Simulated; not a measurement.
# Ru4Se4Hf4Ga, r2SCAN: a self-consistent calculation at fixed positions

Program: an electronic-structure code (development build), plane waves with its own PAW datasets. The cell is a known structure type with other elements put in, at an estimated volume. It was generated, and needn't be a real material.

## Input

Lengths are in Å, energies in eV and positions fractional. Keys for the starting density, mixing and convergence are left out.

```yaml
crystal:
  lattice:
    - [0.0, 4.932113, 4.932113]
    - [4.932113, 0.0, 4.932113]
    - [4.932113, 4.932113, 0.0]
  atoms:
    - { symbol: Ru, position: [0.4025, 0.4025, 0.4025] }
    - { symbol: Ru, position: [0.7925, 0.4025, 0.4025] }
    - { symbol: Ru, position: [0.4025, 0.4025, 0.7925] }
    - { symbol: Ru, position: [0.4025, 0.7925, 0.4025] }
    - { symbol: Se, position: [0.6338, 0.6338, 0.6338] }
    - { symbol: Se, position: [0.0986, 0.6338, 0.6338] }
    - { symbol: Se, position: [0.6338, 0.6338, 0.0986] }
    - { symbol: Se, position: [0.6338, 0.0986, 0.6338] }
    - { symbol: Hf, position: [0.1372, 0.1372, 0.1372] }
    - { symbol: Hf, position: [0.5884, 0.1372, 0.1372] }
    - { symbol: Hf, position: [0.1372, 0.1372, 0.5884] }
    - { symbol: Hf, position: [0.1372, 0.5884, 0.1372] }
    - { symbol: Ga, position: [0.0, 0.0, 0.0] }
kpoints:
  mp_grid: { grid: [3, 3, 3], shift: [0.0, 0.0, 0.0] }
magnetization:
  spin_polarized: false
scf:
  occupations: { method: fermi_dirac }
  lower_state_search: "off"
hamiltonian:
  pseudopotentials: { kind: paw }
  xc: r2scan
basis:
  ecutwfc: 500
```

## Result

- Free energy: -112195.6481 eV per cell, -8630.4345 eV per atom (its zero depends on the PAW datasets)
- Energy extrapolated to zero smearing: -112195.5367 eV per cell
- Valence electrons: 245
- k-points at the start of the run: 4
- Spin: not polarised

Electrons near each atom are the smooth valence density's integral over a sphere (radii in Å: Ru 1.40, Se 1.40, Hf 1.40, Ga 1.40). The spheres may overlap, only waves up to 11 Å⁻¹ are summed, and the values aren't ionic charges.

| Atom | Electrons |
|---|---|
| Ru 1 | 15.86 |
| Ru 2 | 15.86 |
| Ru 3 | 15.86 |
| Ru 4 | 15.86 |
| Se 5 | 15.44 |
| Se 6 | 15.44 |
| Se 7 | 15.44 |
| Se 8 | 15.44 |
| Hf 9 | 24.17 |
| Hf 10 | 24.17 |
| Hf 11 | 24.17 |
| Hf 12 | 24.17 |
| Ga 13 | 13.18 |

Long-wave Fourier components of the smooth valence density, as its integral over the cell times exp(-iG·r), in electrons:

| h k l | d, Å | Re | Im |
|---|---|---|---|
| 0 0 1 | 5.695 | -10.1 | -27.1 |
| 0 1 0 | 5.695 | -10.1 | -27.1 |
| 1 0 0 | 5.695 | -10.1 | -27.1 |
| 1 1 1 | 5.695 | -10.1 | 27.1 |
| 0 1 1 | 4.932 | 9.44 | 0.00 |
| 1 0 1 | 4.932 | 9.44 | 0.00 |
| 1 1 0 | 4.932 | 9.44 | 0.00 |
| 0 1 -1 | 3.487 | 17.5 | 0.00 |
| 1 0 -1 | 3.487 | 17.5 | 0.00 |
| 1 1 2 | 3.487 | 17.5 | 0.00 |
| 1 -1 0 | 3.487 | 17.5 | 0.00 |
| 1 2 1 | 3.487 | 17.5 | 0.00 |
| 2 1 1 | 3.487 | 17.5 | 0.00 |
| 0 1 2 | 2.974 | 6.85 | -19.4 |

This state isn't known to be the ground state.
